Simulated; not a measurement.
# Ni4SeS3Sb4, a composed functional: a self-consistent calculation at fixed positions

Program: an electronic-structure code (development build), plane waves with its own PAW datasets. The cell is a crystal's, with a point defect. It was generated, and needn't be a real material.

## Input

Lengths are in Å, energies in eV and positions fractional. Keys for the starting density, mixing and convergence are left out.

```yaml
crystal:
  lattice:
    - [5.873115, 0.054066, -0.007725]
    - [0.054066, 5.963535, -0.007412]
    - [-0.007725, -0.007412, 5.943151]
  atoms:
    - { symbol: Ni, position: [0.979887, 0.979566, 0.982761] }
    - { symbol: Ni, position: [0.530328, 0.040978, 0.480434] }
    - { symbol: Ni, position: [0.487551, 0.517543, 0.016846] }
    - { symbol: Ni, position: [0.02945, 0.491017, 0.523167] }
    - { symbol: Se, position: [0.375187, 0.377342, 0.399179] }
    - { symbol: S, position: [0.112613, 0.604601, 0.884891] }
    - { symbol: S, position: [0.870049, 0.115098, 0.608499] }
    - { symbol: S, position: [0.610404, 0.896023, 0.099112] }
    - { symbol: Sb, position: [0.634396, 0.624421, 0.626095] }
    - { symbol: Sb, position: [0.888013, 0.371852, 0.129103] }
    - { symbol: Sb, position: [0.137361, 0.884843, 0.395106] }
    - { symbol: Sb, position: [0.365629, 0.122255, 0.878953] }
kpoints:
  mp_grid: { grid: [3, 3, 3], shift: [0.0, 0.5, 0.5] }
magnetization:
  spin_polarized: false
scf:
  occupations: { method: fermi_dirac }
  lower_state_search: "off"
hamiltonian:
  pseudopotentials: { kind: paw }
  xc: { exchange: r2scan, correlation: pbe }
basis:
  ecutwfc: 500
```

## Result

- Free energy: -57572.5198 eV per cell, -4797.7100 eV per atom (its zero depends on the PAW datasets)
- Energy extrapolated to zero smearing: -57572.4389 eV per cell
- Valence electrons: 166
- k-points at the start of the run: 14
- Spin: not polarised

Electrons near each atom are the smooth valence density's integral over a sphere (radii in Å: Ni 1.38, Se 1.40, S 1.32, Sb 1.40). The spheres may overlap, only waves up to 11 Å⁻¹ are summed, and the values aren't ionic charges.

| Atom | Electrons |
|---|---|
| Ni 1 | 17.82 |
| Ni 2 | 18.07 |
| Ni 3 | 17.79 |
| Ni 4 | 18.04 |
| Se 5 | 15.44 |
| S 6 | 5.52 |
| S 7 | 5.55 |
| S 8 | 5.53 |
| Sb 9 | 13.19 |
| Sb 10 | 13.18 |
| Sb 11 | 13.18 |
| Sb 12 | 13.24 |

Long-wave Fourier components of the smooth valence density, as its integral over the cell times exp(-iG·r), in electrons:

| h k l | d, Å | Re | Im |
|---|---|---|---|
| 0 1 0 | 5.963 | -6.33 | -9.09 |
| 0 0 1 | 5.943 | -8.59 | -3.79 |
| 1 0 0 | 5.872 | -5.83 | -7.12 |
| 1 1 0 | 4.223 | -0.84 | 4.83 |
| 0 1 -1 | 4.215 | 11.0 | -4.01 |
| 0 1 1 | 4.204 | -0.56 | 2.05 |
| 1 0 -1 | 4.183 | 8.70 | 8.36 |
| 1 0 1 | 4.172 | 1.21 | 2.96 |
| 1 -1 0 | 4.146 | 8.74 | -8.07 |
| 1 1 -1 | 3.448 | 30.7 | -1.72 |
| 1 1 1 | 3.437 | 39.5 | -21.3 |
| 1 -1 -1 | 3.401 | 29.8 | -3.58 |
| 1 -1 1 | 3.400 | 32.5 | 7.55 |
| 0 2 0 | 2.981 | 54.9 | 3.47 |

This state isn't known to be the ground state.
